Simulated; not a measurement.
# Cs4Si2As4, HSE06: a self-consistent calculation at fixed positions

Program: an electronic-structure code (development build), plane waves with its own PAW datasets. The cell is strained, with displaced atoms. It was generated, and needn't be a real material.

## Input

Lengths are in Å, energies in eV and positions fractional. Keys for the starting density, mixing and convergence are left out.

```yaml
crystal:
  lattice:
    - [-0.093898, -0.021491, 6.440466]
    - [7.194427, -3.576518, 3.127416]
    - [7.472982, 3.928345, -3.338394]
  atoms:
    - { symbol: Cs, position: [0.332117, 0.019572, 0.689929] }
    - { symbol: Cs, position: [0.67013, 0.977133, 0.308119] }
    - { symbol: Cs, position: [0.16164, 0.701823, 0.016992] }
    - { symbol: Cs, position: [0.832633, 0.31466, 0.975276] }
    - { symbol: Si, position: [0.255433, 0.493735, 0.513] }
    - { symbol: Si, position: [0.774101, 0.49174, 0.510641] }
    - { symbol: As, position: [0.36101, 0.735518, 0.436606] }
    - { symbol: As, position: [0.653606, 0.240303, 0.564897] }
    - { symbol: As, position: [0.150144, 0.433628, 0.747234] }
    - { symbol: As, position: [0.86669, 0.560188, 0.257062] }
kpoints:
  mp_grid: { grid: [2, 2, 2], shift: [0, 0, 0] }
magnetization:
  spin_polarized: false
scf:
  occupations: { method: fermi_dirac }
hamiltonian:
  pseudopotentials: { kind: paw }
  xc: hse06
basis:
  ecutwfc: 420
```

## Result

The hybrid ran on the mesh above. Its free energy and density were then corrected to a 4×3×3 mesh, by adding the change that a PBE run showed between the two meshes.

- Free energy: -43409.3728 eV per cell, -4340.9373 eV per atom (its zero depends on the PAW datasets)
- Valence electrons: 104
- k-points at the start of the run: 8
- Spin: not polarised

Electrons near each atom are the smooth valence density's integral over a sphere (radii in Å: Cs 1.40, Si 1.40, As 1.40). The spheres may overlap, only waves up to 11 Å⁻¹ are summed, and the values aren't ionic charges.

| Atom | Electrons |
|---|---|
| Cs 1 | 6.70 |
| Cs 2 | 6.71 |
| Cs 3 | 6.70 |
| Cs 4 | 6.70 |
| Si 5 | 3.50 |
| Si 6 | 3.48 |
| As 7 | 14.21 |
| As 8 | 14.11 |
| As 9 | 14.26 |
| As 10 | 14.14 |

Long-wave Fourier components of the smooth valence density, as its integral over the cell times exp(-iG·r), in electrons:

| h k l | d, Å | Re | Im |
|---|---|---|---|
| 0 1 1 | 7.325 | 22.9 | 0.78 |
| 0 0 1 | 6.794 | -23.8 | 0.88 |
| 0 1 0 | 6.532 | -22.9 | -0.41 |
| 1 0 -1 | 5.958 | 1.42 | -0.06 |
| 1 1 0 | 5.833 | -1.99 | 1.16 |
| 1 1 -1 | 4.893 | 0.04 | -1.02 |
| 1 0 0 | 4.865 | 1.11 | -0.01 |
| 0 1 2 | 4.182 | -8.64 | -1.09 |
| 1 0 -2 | 4.173 | -21.6 | 0.83 |
| 1 1 1 | 4.071 | -17.8 | -0.04 |
| 1 -1 -1 | 4.034 | 19.0 | -2.96 |
| 0 2 1 | 4.001 | -8.39 | 3.27 |
| 1 2 0 | 3.971 | 22.3 | 1.80 |
| 1 -1 -2 | 3.946 | 2.46 | -0.40 |

This state isn't known to be the ground state.
